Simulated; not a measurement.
# LiSi2O4, a composed functional: a self-consistent calculation at fixed positions

Program: an electronic-structure code (development build), plane waves with its own PAW datasets. The cell is a known structure type with other elements put in, then strained and with its atoms displaced. It was generated, and needn't be a real material.

## Input

Lengths are in Å, energies in eV and positions fractional. Keys for the starting density, mixing and convergence are left out.

```yaml
crystal:
  lattice:
    - [-0.104461, 4.666867, -0.001193]
    - [4.55014, -0.104461, 0.086772]
    - [2.155684, 2.282127, -3.543752]
  atoms:
    - { symbol: Li, position: [0.542801, 0.512323, 0.983454] }
    - { symbol: Si, position: [0.742857, 0.223837, 0.461368] }
    - { symbol: O, position: [0.336531, 0.386321, 0.738978] }
    - { symbol: O, position: [0.64173, 0.069135, 0.21616] }
    - { symbol: O, position: [0.931567, 0.82769, 0.790712] }
    - { symbol: O, position: [0.165228, 0.739406, 0.24875] }
    - { symbol: Si, position: [0.031513, 0.039749, 0.98447] }
kpoints:
  mp_grid: { grid: [5, 5, 5], shift: [0.0, 0.5, 0.0] }
magnetization:
  spin_polarized: false
scf:
  occupations: { method: fermi_dirac }
  lower_state_search: "off"
hamiltonian:
  pseudopotentials: { kind: paw }
  xc: { exchange: r2scan, correlation: pbesol }
basis:
  ecutwfc: 500
```

## Result

- Free energy: -3768.1949 eV per cell, -538.3136 eV per atom (its zero depends on the PAW datasets)
- Energy extrapolated to zero smearing: -3768.1515 eV per cell
- Valence electrons: 35
- k-points at the start of the run: 63
- Spin: not polarised

Electrons near each atom are the smooth valence density's integral over a sphere (radii in Å: Li 1.40, Si 1.40, O 0.95). The spheres may overlap, only waves up to 11 Å⁻¹ are summed, and the values aren't ionic charges.

| Atom | Electrons |
|---|---|
| Li 1 | 3.55 |
| Si 2 | 3.33 |
| O 3 | 5.82 |
| O 4 | 5.85 |
| O 5 | 5.70 |
| O 6 | 5.62 |
| Si 7 | 6.33 |

Long-wave Fourier components of the smooth valence density, as its integral over the cell times exp(-iG·r), in electrons:

| h k l | d, Å | Re | Im |
|---|---|---|---|
| 1 0 0 | 3.910 | 0.99 | -0.92 |
| 1 0 1 | 3.908 | 2.38 | 2.72 |
| 0 1 0 | 3.905 | 2.52 | 2.47 |
| 0 1 1 | 3.774 | 2.63 | -3.61 |
| 0 0 1 | 3.585 | 4.09 | -0.05 |
| 1 -1 0 | 3.331 | 1.70 | -1.63 |
| 1 1 1 | 3.183 | -0.35 | -2.69 |
| 1 -1 1 | 2.474 | 3.44 | 13.2 |
| 1 1 0 | 2.413 | 4.09 | 12.7 |
| 1 -1 -1 | 2.408 | 1.08 | -14.3 |
| 1 1 2 | 2.349 | 0.69 | -12.0 |
| 2 0 1 | 2.332 | -10.0 | 2.03 |
| 0 2 1 | 2.272 | -7.59 | -0.30 |
| 0 1 -1 | 2.149 | -1.41 | 4.78 |

This state isn't known to be the ground state.
